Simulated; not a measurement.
# Hg2W2O8, a composed functional: a self-consistent calculation at fixed positions

Program: an electronic-structure code (development build), plane waves with its own PAW datasets. The cell is strained, with displaced atoms. It was generated, and needn't be a real material.

## Input

Lengths are in Å, energies in eV and positions fractional. Keys for the starting density, mixing and convergence are left out.

```yaml
crystal:
  lattice:
    - [0.120005, 6.102936, -0.025389]
    - [5.604335, -2.938093, 0.036031]
    - [1.999574, 0.060399, -4.689877]
  atoms:
    - { symbol: Hg, position: [0.505129, 0.51021, 0.983838] }
    - { symbol: Hg, position: [0.004932, 0.507786, 0.487157] }
    - { symbol: W, position: [0.171718, 0.996667, 0.765562] }
    - { symbol: W, position: [0.823264, 0.001675, 0.244703] }
    - { symbol: O, position: [0.205899, 0.191869, 0.002146] }
    - { symbol: O, position: [0.002548, 0.803254, 0.542126] }
    - { symbol: O, position: [0.813929, 0.806017, 0.017903] }
    - { symbol: O, position: [0.037999, 0.217486, 0.453574] }
    - { symbol: O, position: [0.466447, 0.221529, 0.532442] }
    - { symbol: O, position: [0.243543, 0.761321, 0.978427] }
    - { symbol: O, position: [0.52854, 0.772821, 0.483243] }
    - { symbol: O, position: [0.734754, 0.235408, 0.035159] }
kpoints:
  mp_grid: { grid: [4, 4, 4], shift: [0.0, 0.0, 0.5] }
magnetization:
  spin_polarized: false
scf:
  occupations: { method: fermi_dirac }
  lower_state_search: "off"
hamiltonian:
  pseudopotentials: { kind: paw }
  xc: { exchange: { slater: 0.3, rpw86: 0.7 }, correlation: pbe }
basis:
  ecutwfc: 420
```

## Result

- Free energy: -52698.5443 eV per cell, -4391.5454 eV per atom (its zero depends on the PAW datasets)
- Energy extrapolated to zero smearing: -52698.5443 eV per cell
- Valence electrons: 116
- k-points at the start of the run: 32
- Spin: not polarised

Electrons near each atom are the smooth valence density's integral over a sphere (radii in Å: Hg 1.40, W 1.40, O 0.95). The spheres may overlap, only waves up to 11 Å⁻¹ are summed, and the values aren't ionic charges.

| Atom | Electrons |
|---|---|
| Hg 1 | 18.61 |
| Hg 2 | 18.69 |
| W 3 | 13.70 |
| W 4 | 13.28 |
| O 5 | 5.78 |
| O 6 | 5.79 |
| O 7 | 5.80 |
| O 8 | 5.74 |
| O 9 | 5.68 |
| O 10 | 5.72 |
| O 11 | 5.67 |
| O 12 | 5.63 |

Long-wave Fourier components of the smooth valence density, as its integral over the cell times exp(-iG·r), in electrons:

| h k l | d, Å | Re | Im |
|---|---|---|---|
| 1 0 0 | 5.343 | 13.2 | -1.69 |
| 0 1 0 | 5.218 | -2.53 | 1.82 |
| 1 -1 0 | 5.191 | 13.7 | -1.37 |
| 0 0 1 | 4.698 | 1.59 | -0.43 |
| 0 1 1 | 4.455 | -1.44 | 0.00 |
| 1 0 1 | 3.956 | -7.46 | -1.69 |
| 1 -1 -1 | 3.858 | 5.86 | -3.25 |
| 1 0 -1 | 3.215 | -37.9 | 4.09 |
| 1 -1 1 | 3.200 | 40.2 | 1.37 |
| 1 1 1 | 3.107 | 39.5 | 1.68 |
| 1 1 0 | 3.066 | 7.10 | 0.62 |
| 2 -1 0 | 3.050 | -29.1 | -1.29 |
| 1 -2 -1 | 3.000 | -36.9 | -0.54 |
| 1 -2 0 | 2.979 | 9.85 | -0.84 |

This state isn't known to be the ground state.
